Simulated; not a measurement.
# PbCrF3, a composed functional: a self-consistent calculation at fixed positions

Program: an electronic-structure code (development build), plane waves with its own PAW datasets. The cell is a known structure type with other elements put in, at an estimated volume. It was generated, and needn't be a real material.

## Input

Lengths are in Å, energies in eV and positions fractional. Keys for the starting density, mixing and convergence are left out.

```yaml
crystal:
  lattice:
    - [3.97987704, 0.0, 0.0]
    - [0.0, 3.97987704, 0.0]
    - [0.0, 0.0, 4.22085281]
  atoms:
    - { symbol: Pb, position: [0.0, 0.0, 0.0] }
    - { symbol: Cr, position: [0.5, 0.5, 0.5368], spin: 3.0 }
    - { symbol: F, position: [0.5, 0.5, 0.11] }
    - { symbol: F, position: [0.5, 0.0, 0.609] }
    - { symbol: F, position: [0.0, 0.5, 0.609] }
kpoints:
  mp_grid: { grid: [3, 3, 3], shift: [0, 0, 0] }
magnetization:
  spin_polarized: true
scf:
  occupations: { method: fermi_dirac }
hamiltonian:
  pseudopotentials: { kind: paw }
  xc:
    exchange: hjs_pbesol
    correlation: pbesol
    exx: { coeff: 0.159, omega: 0.274 }
basis:
  ecutwfc: 420
```

## Result

The hybrid ran on the mesh above. Its free energy and density were then corrected to a 5×5×4 mesh, by adding the change that a PBEsol run showed between the two meshes.

- Free energy: -17540.8713 eV per cell, -3508.1743 eV per atom (its zero depends on the PAW datasets)
- Valence electrons: 49
- k-points at the start of the run: 6
- Spin: collinear
- Total spin moment of the cell: about 4.0 μB

Electrons near each atom are the smooth valence density's integral over a sphere (radii in Å: Pb 1.40, Cr 1.40, F 0.96). The spheres may overlap, only waves up to 11 Å⁻¹ are summed, and the values aren't ionic charges. The spin moments are the program's own, from other spheres that don't overlap.

| Atom | Electrons | Spin moment, μB |
|---|---|---|
| Pb 1 | 11.84 | -0.06 |
| Cr 2 | 13.96 | 2.86 |
| F 3 | 6.77 | 0.04 |
| F 4 | 6.76 | 0.02 |
| F 5 | 6.76 | 0.02 |

Long-wave Fourier components of the smooth valence density, as its integral over the cell times exp(-iG·r), in electrons:

| h k l | d, Å | Re | Im |
|---|---|---|---|
| 0 0 1 | 4.221 | -5.86 | 6.39 |
| 0 1 0 | 3.980 | -7.54 | 0.00 |
| 1 0 0 | 3.980 | -7.54 | 0.00 |
| 0 1 1 | 2.896 | 12.0 | 1.30 |
| 0 1 -1 | 2.896 | 12.0 | -1.30 |
| 1 0 1 | 2.896 | 12.0 | 1.30 |
| 1 0 -1 | 2.896 | 12.0 | -1.30 |
| 1 1 0 | 2.814 | 10.7 | 0.00 |
| 1 -1 0 | 2.814 | 10.7 | 0.00 |
| 1 1 1 | 2.341 | 8.62 | -7.03 |
| 1 1 -1 | 2.341 | 8.62 | 7.03 |
| 1 -1 1 | 2.341 | 8.62 | -7.03 |
| 1 -1 -1 | 2.341 | 8.62 | 7.03 |
| 0 0 2 | 2.110 | 13.6 | -15.6 |

This state isn't known to be the ground state.
